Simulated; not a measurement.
# Pb2Se2O6, r2SCAN: a self-consistent calculation at fixed positions

Program: an electronic-structure code (development build), plane waves with its own PAW datasets. The cell is a known structure type with other elements put in, at an estimated volume. It was generated, and needn't be a real material.

## Input

Lengths are in Å, energies in eV and positions fractional. Keys for the starting density, mixing and convergence are left out.

```yaml
crystal:
  lattice:
    - [4.61879, 0.0, 0.0]
    - [0.0, 5.467704, 0.0]
    - [-1.836474, 0.0, 6.304756]
  atoms:
    - { symbol: Pb, position: [0.6458, 0.25, 0.2806] }
    - { symbol: Pb, position: [0.3542, 0.75, 0.7194] }
    - { symbol: Se, position: [0.0857, 0.75, 0.1756] }
    - { symbol: Se, position: [0.9143, 0.25, 0.8244] }
    - { symbol: O, position: [0.7408, 0.75, 0.1409] }
    - { symbol: O, position: [0.2592, 0.25, 0.8591] }
    - { symbol: O, position: [0.1996, 0.527, 0.3269] }
    - { symbol: O, position: [0.8004, 0.027, 0.6731] }
    - { symbol: O, position: [0.8004, 0.473, 0.6731] }
    - { symbol: O, position: [0.1996, 0.973, 0.3269] }
kpoints:
  mp_grid: { grid: [4, 4, 3], shift: [0.0, 0.0, 0.5] }
magnetization:
  spin_polarized: false
scf:
  occupations: { method: fermi_dirac }
  lower_state_search: "off"
hamiltonian:
  pseudopotentials: { kind: paw }
  xc: r2scan
basis:
  ecutwfc: 500
```

## Result

- Free energy: -38202.2332 eV per cell, -3820.2233 eV per atom (its zero depends on the PAW datasets)
- Energy extrapolated to zero smearing: -38202.2332 eV per cell
- Valence electrons: 96
- k-points at the start of the run: 21
- Spin: not polarised

Electrons near each atom are the smooth valence density's integral over a sphere (radii in Å: Pb 1.40, Se 1.40, O 0.95). The spheres may overlap, only waves up to 11 Å⁻¹ are summed, and the values aren't ionic charges.

| Atom | Electrons |
|---|---|
| Pb 1 | 11.67 |
| Pb 2 | 11.67 |
| Se 3 | 18.68 |
| Se 4 | 18.68 |
| O 5 | 5.97 |
| O 6 | 5.97 |
| O 7 | 5.95 |
| O 8 | 5.95 |
| O 9 | 5.95 |
| O 10 | 5.95 |

Long-wave Fourier components of the smooth valence density, as its integral over the cell times exp(-iG·r), in electrons:

| h k l | d, Å | Re | Im |
|---|---|---|---|
| 0 0 1 | 6.305 | 5.06 | 0.00 |
| 1 0 0 | 4.434 | 15.9 | 0.00 |
| 1 0 -1 | 4.226 | 14.6 | 0.00 |
| 0 1 1 | 4.131 | 14.7 | 0.00 |
| 0 1 -1 | 4.131 | -14.7 | 0.00 |
| 1 1 0 | 3.444 | 18.6 | 0.00 |
| 1 -1 0 | 3.444 | -18.6 | 0.00 |
| 1 1 -1 | 3.344 | -32.0 | 0.00 |
| 1 -1 -1 | 3.344 | 32.0 | 0.00 |
| 1 0 1 | 3.227 | 1.08 | 0.00 |
| 0 0 2 | 3.152 | -39.6 | 0.00 |
| 1 0 -2 | 2.995 | -15.0 | 0.00 |
| 1 1 1 | 2.779 | 20.1 | 0.00 |
| 1 -1 1 | 2.779 | -20.1 | 0.00 |

This state isn't known to be the ground state.
